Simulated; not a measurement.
# Ce4Pd4Sn4, PBE: a self-consistent calculation at fixed positions

Program: an electronic-structure code (development build), plane waves with its own PAW datasets. The cell is strained, with displaced atoms. It was generated, and needn't be a real material.

## Input

Lengths are in Å, energies in eV and positions fractional. Keys for the starting density, mixing and convergence are left out.

```yaml
crystal:
  lattice:
    - [7.689378, 0.293899, 0.064324]
    - [0.310638, 8.183461, -0.149414]
    - [0.040157, -0.088253, 4.680378]
  atoms:
    - { symbol: Ce, position: [0.493203, 0.195442, 0.706417] }
    - { symbol: Ce, position: [0.493473, 0.775442, 0.265097] }
    - { symbol: Ce, position: [0.00968, 0.685979, 0.236534] }
    - { symbol: Ce, position: [0.990214, 0.300348, 0.729746] }
    - { symbol: Pd, position: [0.713035, 0.584355, 0.710011] }
    - { symbol: Pd, position: [0.305839, 0.411825, 0.239962] }
    - { symbol: Pd, position: [0.812293, 0.07352, 0.229554] }
    - { symbol: Pd, position: [0.205713, 0.918669, 0.714894] }
    - { symbol: Sn, position: [0.825205, 0.896012, 0.743631] }
    - { symbol: Sn, position: [0.191699, 0.066222, 0.234913] }
    - { symbol: Sn, position: [0.683041, 0.410676, 0.277106] }
    - { symbol: Sn, position: [0.321073, 0.583289, 0.749291] }
kpoints:
  mp_grid: { grid: [3, 3, 4], shift: [0.0, 0.5, 0.0] }
magnetization:
  spin_polarized: false
scf:
  occupations: { method: fermi_dirac }
  lower_state_search: "off"
hamiltonian:
  pseudopotentials: { kind: paw }
  xc: pbe
basis:
  ecutwfc: 420
```

## Result

- Free energy: -78299.6877 eV per cell, -6524.9740 eV per atom (its zero depends on the PAW datasets)
- Energy extrapolated to zero smearing: -78299.2264 eV per cell
- Valence electrons: 176
- k-points at the start of the run: 19
- Spin: not polarised

Electrons near each atom are the smooth valence density's integral over a sphere (radii in Å: Ce 1.40, Pd 1.40, Sn 1.40). The spheres may overlap, only waves up to 11 Å⁻¹ are summed, and the values aren't ionic charges.

| Atom | Electrons |
|---|---|
| Ce 1 | 9.26 |
| Ce 2 | 9.31 |
| Ce 3 | 9.29 |
| Ce 4 | 9.26 |
| Pd 5 | 17.39 |
| Pd 6 | 17.29 |
| Pd 7 | 17.25 |
| Pd 8 | 17.34 |
| Sn 9 | 12.37 |
| Sn 10 | 12.40 |
| Sn 11 | 12.45 |
| Sn 12 | 12.40 |

Long-wave Fourier components of the smooth valence density, as its integral over the cell times exp(-iG·r), in electrons:

| h k l | d, Å | Re | Im |
|---|---|---|---|
| 0 1 0 | 8.161 | -1.27 | 2.75 |
| 1 0 0 | 7.672 | 1.02 | -1.30 |
| 1 1 0 | 5.816 | 22.7 | -1.25 |
| 1 -1 0 | 5.388 | 23.2 | -3.90 |
| 0 0 1 | 4.677 | -8.64 | -0.83 |
| 0 1 -1 | 4.127 | 25.0 | -1.68 |
| 0 2 0 | 4.081 | 26.0 | 0.65 |
| 1 0 1 | 4.028 | 2.04 | -1.35 |
| 0 1 1 | 3.993 | -19.9 | -2.04 |
| 1 0 -1 | 3.960 | 4.64 | -3.37 |
| 2 0 0 | 3.836 | -44.4 | 8.01 |
| 1 2 0 | 3.723 | 15.3 | -1.90 |
| 1 1 -1 | 3.668 | -14.6 | 11.1 |
| 1 1 1 | 3.623 | 13.3 | 3.05 |

This state isn't known to be the ground state.
